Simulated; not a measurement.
# Sn4Cu4La2, revPBE with spin-orbit coupling: a self-consistent calculation at fixed positions

Program: an electronic-structure code (development build), plane waves with its own PAW datasets. The cell is strained, with displaced atoms. It was generated, and needn't be a real material.

## Input

Lengths are in Å, energies in eV and positions fractional. Keys for the starting density, mixing and convergence are left out.

```yaml
crystal:
  lattice:
    - [4.38699, -0.024785, -0.142088]
    - [-0.024785, 4.556707, 0.054836]
    - [-0.334499, 0.129093, 10.222828]
  atoms:
    - { symbol: Sn, position: [0.002078, 0.552224, 0.87632] }
    - { symbol: Sn, position: [0.456941, 0.957756, 0.111999] }
    - { symbol: Cu, position: [0.053625, 0.506986, 0.643838] }
    - { symbol: Cu, position: [0.501532, 0.040173, 0.378073] }
    - { symbol: La, position: [0.979212, 0.525977, 0.233496] }
    - { symbol: La, position: [0.504257, 0.999686, 0.745259] }
    - { symbol: Sn, position: [0.033035, 0.033231, 0.496719] }
    - { symbol: Sn, position: [0.493059, 0.490832, 0.498891] }
    - { symbol: Cu, position: [0.982116, 0.013706, 0.9981] }
    - { symbol: Cu, position: [0.504563, 0.541896, 0.985509] }
kpoints:
  mp_grid: { grid: [4, 4, 2], shift: [0.0, 0.0, 0.5] }
magnetization:
  noncollinear: true
  spin_orbit: true
scf:
  occupations: { method: gaussian, width: 0.0192 }
hamiltonian:
  pseudopotentials: { kind: paw_fr }
  xc: revpbe
basis:
  ecutwfc: 420
```

## Result

- Free energy: -63173.7696 eV per cell, -6317.3770 eV per atom (its zero depends on the PAW datasets)
- Energy extrapolated to zero smearing: -63173.7693 eV per cell
- Valence electrons: 154
- k-points at the start of the run: 16
- Spin: spinor wavefunctions, with every site's spin moment under 0.01 μB

Electrons near each atom are the smooth valence density's integral over a sphere (radii in Å: Sn 1.40, Cu 1.40, La 1.40). The spheres may overlap, only waves up to 11 Å⁻¹ are summed, and the values aren't ionic charges.

| Atom | Electrons |
|---|---|
| Sn 1 | 12.62 |
| Sn 2 | 12.56 |
| Cu 3 | 18.76 |
| Cu 4 | 18.78 |
| La 5 | 8.19 |
| La 6 | 8.24 |
| Sn 7 | 12.49 |
| Sn 8 | 12.49 |
| Cu 9 | 18.79 |
| Cu 10 | 18.83 |

Long-wave Fourier components of the smooth valence density, as its integral over the cell times exp(-iG·r), in electrons:

| h k l | d, Å | Re | Im |
|---|---|---|---|
| 0 0 1 | 10.204 | 5.98 | 4.02 |
| 0 0 2 | 5.102 | 40.5 | 2.75 |
| 0 1 0 | 4.556 | 0.10 | 4.06 |
| 1 0 0 | 4.380 | -0.93 | -7.59 |
| 0 1 1 | 4.198 | -4.17 | -13.6 |
| 0 1 -1 | 4.123 | 2.68 | 38.8 |
| 1 0 -1 | 4.123 | -0.18 | -17.4 |
| 1 0 1 | 3.933 | 6.13 | 29.3 |
| 0 1 2 | 3.440 | 9.35 | 10.7 |
| 1 0 -2 | 3.435 | 2.13 | 14.6 |
| 0 0 3 | 3.401 | 24.3 | -2.57 |
| 0 1 -2 | 3.358 | 2.33 | -11.6 |
| 1 0 2 | 3.222 | -12.1 | -14.6 |
| 1 -1 0 | 3.173 | -7.53 | 3.21 |

This state isn't known to be the ground state.
